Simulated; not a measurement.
# Ir2Li2Pb8, PBE: a self-consistent calculation at fixed positions

Program: an electronic-structure code (development build), plane waves with its own PAW datasets. The cell is a known structure type with other elements put in, then strained and with its atoms displaced. It was generated, and needn't be a real material.

## Input

Lengths are in Å, energies in eV and positions fractional. Keys for the starting density, mixing and convergence are left out.

```yaml
crystal:
  lattice:
    - [0.10793, 7.1727, 0.11814]
    - [6.903932, 0.10793, 0.262196]
    - [3.280256, 3.53863, -6.014728]
  atoms:
    - { symbol: Ir, position: [0.221947, 0.245592, 0.497672] }
    - { symbol: Ir, position: [0.671634, 0.706134, 0.559565] }
    - { symbol: Li, position: [0.933017, 0.01344, 0.02958] }
    - { symbol: Li, position: [0.515629, 0.50181, 0.977966] }
    - { symbol: Pb, position: [0.683267, 0.48999, 0.288784] }
    - { symbol: Pb, position: [0.514229, 0.960635, 0.296701] }
    - { symbol: Pb, position: [0.030378, 0.205917, 0.286709] }
    - { symbol: Pb, position: [0.230226, 0.663225, 0.327273] }
    - { symbol: Pb, position: [0.805252, 0.355455, 0.68144] }
    - { symbol: Pb, position: [0.927323, 0.847488, 0.749182] }
    - { symbol: Pb, position: [0.550325, 0.023646, 0.666952] }
    - { symbol: Pb, position: [0.247999, 0.427839, 0.765725] }
kpoints:
  mp_grid: { grid: [3, 3, 3], shift: [0.0, 0.0, 0.0] }
magnetization:
  spin_polarized: false
scf:
  occupations: { method: fermi_dirac }
  lower_state_search: "off"
hamiltonian:
  pseudopotentials: { kind: paw }
  xc: pbe
basis:
  ecutwfc: 420
```

## Result

- Free energy: -119528.9912 eV per cell, -9960.7493 eV per atom (its zero depends on the PAW datasets)
- Energy extrapolated to zero smearing: -119528.8936 eV per cell
- Valence electrons: 152
- k-points at the start of the run: 14
- Spin: not polarised

Electrons near each atom are the smooth valence density's integral over a sphere (radii in Å: Ir 1.40, Li 1.40, Pb 1.40). The spheres may overlap, only waves up to 11 Å⁻¹ are summed, and the values aren't ionic charges.

| Atom | Electrons |
|---|---|
| Ir 1 | 15.96 |
| Ir 2 | 16.00 |
| Li 3 | 2.57 |
| Li 4 | 2.64 |
| Pb 5 | 12.05 |
| Pb 6 | 12.11 |
| Pb 7 | 12.11 |
| Pb 8 | 12.15 |
| Pb 9 | 12.19 |
| Pb 10 | 12.03 |
| Pb 11 | 12.14 |
| Pb 12 | 12.03 |

Long-wave Fourier components of the smooth valence density, as its integral over the cell times exp(-iG·r), in electrons:

| h k l | d, Å | Re | Im |
|---|---|---|---|
| 1 0 0 | 6.288 | -4.70 | 5.82 |
| 0 1 0 | 6.216 | -6.30 | -6.39 |
| 0 0 1 | 6.190 | -48.0 | 4.97 |
| 1 0 1 | 6.121 | -3.82 | 3.71 |
| 0 1 1 | 5.839 | 0.94 | 2.87 |
| 1 1 1 | 5.040 | -0.94 | 3.88 |
| 1 -1 0 | 4.896 | 13.4 | 16.4 |
| 1 1 0 | 4.061 | -20.3 | -10.3 |
| 1 -1 1 | 3.899 | -3.53 | 4.38 |
| 1 -1 -1 | 3.783 | -8.52 | -13.4 |
| 1 1 2 | 3.771 | -17.1 | 2.31 |
| 0 1 -1 | 3.660 | 1.28 | 2.12 |
| 1 0 -1 | 3.625 | 16.4 | -3.77 |
| 2 0 1 | 3.584 | 3.12 | 9.63 |

This state isn't known to be the ground state.
